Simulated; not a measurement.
# GeRbI3, PBE: a self-consistent calculation at fixed positions

Program: an electronic-structure code (development build), plane waves with its own PAW datasets. The cell is strained, with displaced atoms. It was generated, and needn't be a real material.

## Input

Lengths are in Å, energies in eV and positions fractional. Keys for the starting density, mixing and convergence are left out.

```yaml
crystal:
  lattice:
    - [5.73908, 0.016572, -0.020731]
    - [0.016572, 5.871932, 0.047015]
    - [-0.020731, 0.047015, 5.90356]
  atoms:
    - { symbol: Ge, position: [0.002176, 0.996407, 0.991409] }
    - { symbol: Rb, position: [0.505062, 0.487563, 0.495992] }
    - { symbol: I, position: [0.517438, 0.012656, 0.008956] }
    - { symbol: I, position: [0.022227, 0.485007, 0.999675] }
    - { symbol: I, position: [0.014832, 0.005987, 0.508834] }
kpoints:
  mp_grid: { grid: [3, 3, 3], shift: [0.5, 0.0, 0.0] }
magnetization:
  spin_polarized: false
scf:
  occupations: { method: fermi_dirac }
  lower_state_search: "off"
hamiltonian:
  pseudopotentials: { kind: paw }
  xc: pbe
basis:
  ecutwfc: 420
```

## Result

- Free energy: -30104.9550 eV per cell, -6020.9910 eV per atom (its zero depends on the PAW datasets)
- Energy extrapolated to zero smearing: -30104.9549 eV per cell
- Valence electrons: 74
- k-points at the start of the run: 14
- Spin: not polarised

Electrons near each atom are the smooth valence density's integral over a sphere (radii in Å: Ge 1.40, Rb 1.40, I 1.40). The spheres may overlap, only waves up to 11 Å⁻¹ are summed, and the values aren't ionic charges.

| Atom | Electrons |
|---|---|
| Ge 1 | 12.56 |
| Rb 2 | 7.41 |
| I 3 | 15.13 |
| I 4 | 15.09 |
| I 5 | 15.10 |

Long-wave Fourier components of the smooth valence density, as the integral over the cell of the density times exp(-iG·r), in electrons:

| h k l | d, Å | Re | Im |
|---|---|---|---|
| 0 0 1 | 5.903 | 20.0 | 0.50 |
| 0 1 0 | 5.871 | 20.0 | -3.36 |
| 1 0 0 | 5.739 | 19.7 | -1.73 |
| 0 1 1 | 4.197 | 3.99 | -0.31 |
| 0 1 -1 | 4.130 | 4.08 | -1.73 |
| 1 0 -1 | 4.130 | 3.88 | -1.70 |
| 1 1 0 | 4.116 | 4.14 | 1.69 |
| 1 0 1 | 4.100 | 4.20 | 2.65 |
| 1 -1 0 | 4.092 | 4.29 | 1.58 |
| 1 -1 -1 | 3.389 | -27.7 | 2.04 |
| 1 1 1 | 3.386 | -27.5 | 5.56 |
| 1 1 -1 | 3.367 | -27.8 | 2.27 |
| 1 -1 1 | 3.338 | -27.2 | 5.29 |
| 0 0 2 | 2.951 | 43.3 | -0.98 |

This state isn't known to be the ground state.
